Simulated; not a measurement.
# Sr2CuO2Cl2, a composed functional: a self-consistent calculation at fixed positions

Program: an electronic-structure code (development build), plane waves with its own PAW datasets. The cell is strained, with displaced atoms. It was generated, and needn't be a real material.

## Input

Lengths are in Å, energies in eV and positions fractional. Keys for the starting density, mixing and convergence are left out.

```yaml
crystal:
  lattice:
    - [0.017725, 3.951058, -0.046836]
    - [3.91207, 0.017725, 0.115937]
    - [1.737137, 2.076403, -7.826671]
  atoms:
    - { symbol: Sr, position: [0.409099, 0.41779, 0.21203] }
    - { symbol: Sr, position: [0.613916, 0.604211, 0.783216] }
    - { symbol: Cu, position: [0.021442, 0.998849, 0.989378] }
    - { symbol: O, position: [0.483573, 0.006391, 0.992518] }
    - { symbol: O, position: [0.998687, 0.491136, 0.99792] }
    - { symbol: Cl, position: [0.201262, 0.177257, 0.632275] }
    - { symbol: Cl, position: [0.803326, 0.818177, 0.374448] }
kpoints:
  mp_grid: { grid: [3, 3, 2], shift: [0, 0, 0] }
magnetization:
  spin_polarized: false
scf:
  occupations: { method: methfessel_paxton, width: 0.1913 }
hamiltonian:
  pseudopotentials: { kind: paw }
  xc: { preset: r2scan0, exx: 0.289 }
basis:
  ecutwfc: 500
```

## Result

The hybrid ran on the mesh above. Its free energy and density were then corrected to a 5×5×3 mesh, by adding the change that an r2SCAN run showed between the two meshes.

- Free energy: -17052.0797 eV per cell, -2436.0114 eV per atom (its zero depends on the PAW datasets)
- Valence electrons: 65
- k-points at the start of the run: 10
- Spin: not polarised

Electrons near each atom are the smooth valence density's integral over a sphere (radii in Å: Sr 1.40, Cu 1.40, O 0.95, Cl 1.28). The spheres may overlap, only waves up to 11 Å⁻¹ are summed, and the values aren't ionic charges.

| Atom | Electrons |
|---|---|
| Sr 1 | 8.04 |
| Sr 2 | 8.07 |
| Cu 3 | 19.16 |
| O 4 | 5.74 |
| O 5 | 5.73 |
| Cl 6 | 6.30 |
| Cl 7 | 6.29 |

Long-wave Fourier components of the smooth valence density, as the integral over the cell of the density times exp(-iG·r), in electrons:

| h k l | d, Å | Re | Im |
|---|---|---|---|
| 0 0 1 | 7.849 | 24.8 | 1.81 |
| 0 0 2 | 3.925 | 15.0 | 2.45 |
| 1 0 1 | 3.853 | 11.3 | -1.39 |
| 0 1 0 | 3.845 | 9.99 | 0.37 |
| 1 0 0 | 3.809 | 9.24 | -1.96 |
| 0 1 1 | 3.740 | 10.6 | 1.28 |
| 0 1 -1 | 3.223 | 11.0 | -2.07 |
| 1 0 2 | 3.190 | 12.1 | -0.57 |
| 1 0 -1 | 3.117 | 11.6 | -3.61 |
| 0 1 2 | 3.046 | 12.5 | 1.91 |
| 1 1 1 | 2.792 | 20.1 | -2.86 |
| 1 -1 0 | 2.764 | 19.8 | -2.61 |
| 1 -1 1 | 2.656 | 4.12 | -1.48 |
| 1 1 0 | 2.651 | 3.69 | -2.66 |

This state isn't known to be the ground state.
